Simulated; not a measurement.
# FCuGa3, a composed functional: a self-consistent calculation at fixed positions

Program: an electronic-structure code (development build), plane waves with its own PAW datasets. The cell is a crystal's, with a point defect. It was generated, and needn't be a real material.

## Input

Lengths are in Å, energies in eV and positions fractional. Keys for the starting density, mixing and convergence are left out.

```yaml
crystal:
  lattice:
    - [-0.030723, 3.809953, 0.00944]
    - [3.804734, -0.030723, -0.030288]
    - [1.925016, 1.877768, -4.777208]
  atoms:
    - { symbol: F, position: [0.10065, 0.154082, 0.729304] }
    - { symbol: Cu, position: [0.588719, 0.565546, 0.946153] }
    - { symbol: Ga, position: [0.840878, 0.380324, 0.247435] }
    - { symbol: Ga, position: [0.297665, 0.893148, 0.258259] }
    - { symbol: Ga, position: [0.729871, 0.76602, 0.477508] }
kpoints:
  mp_grid: { grid: [5, 5, 4], shift: [0.0, 0.5, 0.0] }
magnetization:
  spin_polarized: false
scf:
  occupations: { method: fermi_dirac, width: 0.1051 }
  lower_state_search: "off"
hamiltonian:
  pseudopotentials: { kind: paw }
  xc: { exchange: { slater: 0.25, b88: 0.75 }, correlation: pbe }
basis:
  ecutwfc: 420
```

## Result

- Free energy: -18693.0754 eV per cell, -3738.6151 eV per atom (its zero depends on the PAW datasets)
- Energy extrapolated to zero smearing: -18693.0553 eV per cell
- Valence electrons: 65
- k-points at the start of the run: 51
- Spin: not polarised

Electrons near each atom are the smooth valence density's integral over a sphere (radii in Å: F 0.96, Cu 1.40, Ga 1.40). The spheres may overlap, only waves up to 11 Å⁻¹ are summed, and the values aren't ionic charges.

| Atom | Electrons |
|---|---|
| F 1 | 6.58 |
| Cu 2 | 18.81 |
| Ga 3 | 12.78 |
| Ga 4 | 12.66 |
| Ga 5 | 13.02 |

Long-wave Fourier components of the smooth valence density, as its integral over the cell times exp(-iG·r), in electrons:

| h k l | d, Å | Re | Im |
|---|---|---|---|
| 0 0 1 | 4.766 | 3.78 | -11.5 |
| 0 1 1 | 3.553 | -11.8 | -5.71 |
| 1 0 0 | 3.543 | -7.21 | 13.4 |
| 1 0 1 | 3.532 | -10.5 | -2.75 |
| 0 1 0 | 3.514 | -9.32 | 10.5 |
| 1 -1 0 | 2.714 | 11.7 | -5.31 |
| 1 1 1 | 2.670 | 8.31 | -10.5 |
| 0 1 2 | 2.458 | -18.9 | 9.05 |
| 1 0 -1 | 2.446 | -10.7 | 1.17 |
| 1 0 2 | 2.434 | -21.5 | 8.11 |
| 0 1 -1 | 2.420 | -15.7 | -1.05 |
| 0 0 2 | 2.383 | -2.83 | 9.61 |
| 1 -1 -1 | 2.373 | 11.1 | -25.0 |
| 1 -1 1 | 2.344 | -2.90 | 17.8 |

This state isn't known to be the ground state.
